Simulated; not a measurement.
# LuO6RuBa2, LDA: a self-consistent calculation at fixed positions

Program: an electronic-structure code (development build), plane waves with its own PAW datasets. The cell is disordered. It was generated, and needn't be a real material.

## Input

Lengths are in Å, energies in eV and positions fractional. Keys for the starting density, mixing and convergence are left out.

```yaml
crystal:
  lattice:
    - [5.741489, -0.296137, -0.558051]
    - [0.542529, 5.308346, -0.285424]
    - [0.394213, 0.179236, 5.027508]
  atoms:
    - { symbol: Lu, position: [0.945564, 0.70388, 0.905655] }
    - { symbol: O, position: [0.331215, 0.56436, 0.990777] }
    - { symbol: O, position: [0.015475, 0.633002, 0.391135] }
    - { symbol: O, position: [0.592709, 0.614407, 0.090766] }
    - { symbol: O, position: [0.183371, 0.917776, 0.606801] }
    - { symbol: O, position: [0.982846, 0.242301, 0.89871] }
    - { symbol: O, position: [0.794431, 0.07731, 0.693323] }
    - { symbol: Ru, position: [0.903874, 0.110906, 0.289142] }
    - { symbol: Ba, position: [0.386195, 0.050252, 0.045171] }
    - { symbol: Ba, position: [0.529508, 0.457417, 0.553071] }
kpoints:
  mp_grid: { grid: [3, 4, 4], shift: [0.5, 0.0, 0.5] }
magnetization:
  spin_polarized: false
scf:
  occupations: { method: fermi_dirac }
  lower_state_search: "off"
hamiltonian:
  pseudopotentials: { kind: paw }
  xc: lda
basis:
  ecutwfc: 420
```

## Result

- Free energy: -35137.9471 eV per cell, -3513.7947 eV per atom (its zero depends on the PAW datasets)
- Energy extrapolated to zero smearing: -35137.8656 eV per cell
- Valence electrons: 97
- k-points at the start of the run: 24
- Spin: not polarised

Electrons near each atom are the smooth valence density's integral over a sphere (radii in Å: Lu 1.40, O 0.95, Ru 1.40, Ba 1.40). The spheres may overlap, only waves up to 11 Å⁻¹ are summed, and the values aren't ionic charges.

| Atom | Electrons |
|---|---|
| Lu 1 | 22.87 |
| O 2 | 5.56 |
| O 3 | 5.36 |
| O 4 | 5.54 |
| O 5 | 5.44 |
| O 6 | 5.47 |
| O 7 | 5.50 |
| Ru 8 | 14.86 |
| Ba 9 | 7.49 |
| Ba 10 | 7.44 |

Long-wave Fourier components of the smooth valence density, as its integral over the cell times exp(-iG·r), in electrons:

| h k l | d, Å | Re | Im |
|---|---|---|---|
| 1 0 0 | 5.766 | 27.2 | 10.2 |
| 0 1 0 | 5.335 | 1.14 | 12.8 |
| 0 0 1 | 5.045 | 18.4 | 4.96 |
| 1 1 0 | 4.028 | 11.3 | 11.2 |
| 1 0 -1 | 3.835 | 4.80 | -4.32 |
| 1 -1 0 | 3.813 | 5.78 | -7.61 |
| 1 0 1 | 3.760 | 6.99 | 5.40 |
| 0 1 -1 | 3.682 | 2.06 | 16.8 |
| 0 1 1 | 3.650 | -17.3 | 9.97 |
| 1 1 -1 | 3.180 | -6.53 | 10.5 |
| 1 1 1 | 3.117 | -22.7 | -2.20 |
| 1 -1 -1 | 3.052 | -10.1 | -3.33 |
| 1 -1 1 | 3.032 | 15.5 | -7.33 |
| 2 0 0 | 2.883 | 20.7 | 19.9 |

This state isn't known to be the ground state.
